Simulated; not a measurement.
# TeSc8, PBE: a self-consistent calculation at fixed positions

Program: an electronic-structure code (development build), plane waves with its own PAW datasets. The cell is a known structure type with other elements put in, at an estimated volume. It was generated, and needn't be a real material.

## Input

Lengths are in Å, energies in eV and positions fractional. Keys for the starting density, mixing and convergence are left out.

```yaml
crystal:
  lattice:
    - [8.659876, 0.0, 0.0]
    - [-4.329938, 7.499674, 0.0]
    - [0.0, 0.0, 3.547662]
  atoms:
    - { symbol: Te, position: [0.0, 0.0, 0.5] }
    - { symbol: Sc, position: [0.6135, 0.0, 0.5] }
    - { symbol: Sc, position: [0.3865, 0.3865, 0.5] }
    - { symbol: Sc, position: [0.0, 0.6135, 0.5] }
    - { symbol: Sc, position: [0.3333, 0.6667, 0.0] }
    - { symbol: Sc, position: [0.6667, 0.3333, 0.0] }
    - { symbol: Sc, position: [0.277, 0.0, 0.0] }
    - { symbol: Sc, position: [0.723, 0.723, 0.0] }
    - { symbol: Sc, position: [0.0, 0.277, 0.0] }
kpoints:
  mp_grid: { grid: [3, 3, 5], shift: [0.0, 0.0, 0.5] }
magnetization:
  spin_polarized: false
scf:
  occupations: { method: fermi_dirac }
  lower_state_search: "off"
hamiltonian:
  pseudopotentials: { kind: paw }
  xc: pbe
basis:
  ecutwfc: 420
```

## Result

- Free energy: -24068.9992 eV per cell, -2674.3332 eV per atom (its zero depends on the PAW datasets)
- Energy extrapolated to zero smearing: -24068.8139 eV per cell
- Valence electrons: 104
- k-points at the start of the run: 12
- Spin: not polarised

Electrons near each atom are the smooth valence density's integral over a sphere (radii in Å: Te 1.40, Sc 1.40). The spheres may overlap, only waves up to 11 Å⁻¹ are summed, and the values aren't ionic charges.

| Atom | Electrons |
|---|---|
| Te 1 | 14.27 |
| Sc 2 | 9.38 |
| Sc 3 | 9.38 |
| Sc 4 | 9.38 |
| Sc 5 | 9.46 |
| Sc 6 | 9.46 |
| Sc 7 | 9.43 |
| Sc 8 | 9.43 |
| Sc 9 | 9.43 |

Long-wave Fourier components of the smooth valence density, as its integral over the cell times exp(-iG·r), in electrons:

| h k l | d, Å | Re | Im |
|---|---|---|---|
| 0 1 0 | 7.500 | 6.01 | 0.00 |
| 1 0 0 | 7.500 | 6.01 | 0.00 |
| 1 -1 0 | 7.500 | 6.00 | 0.00 |
| 1 1 0 | 4.330 | 6.76 | -0.07 |
| 1 -2 0 | 4.330 | 6.76 | -0.07 |
| 2 -1 0 | 4.330 | 6.76 | 0.07 |
| 0 2 0 | 3.750 | 6.72 | 0.00 |
| 2 0 0 | 3.750 | 6.72 | 0.00 |
| 2 -2 0 | 3.750 | 6.74 | 0.00 |
| 0 0 1 | 3.548 | 3.77 | 0.00 |
| 0 1 1 | 3.207 | -8.70 | 0.00 |
| 0 1 -1 | 3.207 | -8.70 | 0.00 |
| 1 0 1 | 3.207 | -8.70 | 0.00 |
| 1 0 -1 | 3.207 | -8.70 | 0.00 |

This state isn't known to be the ground state.
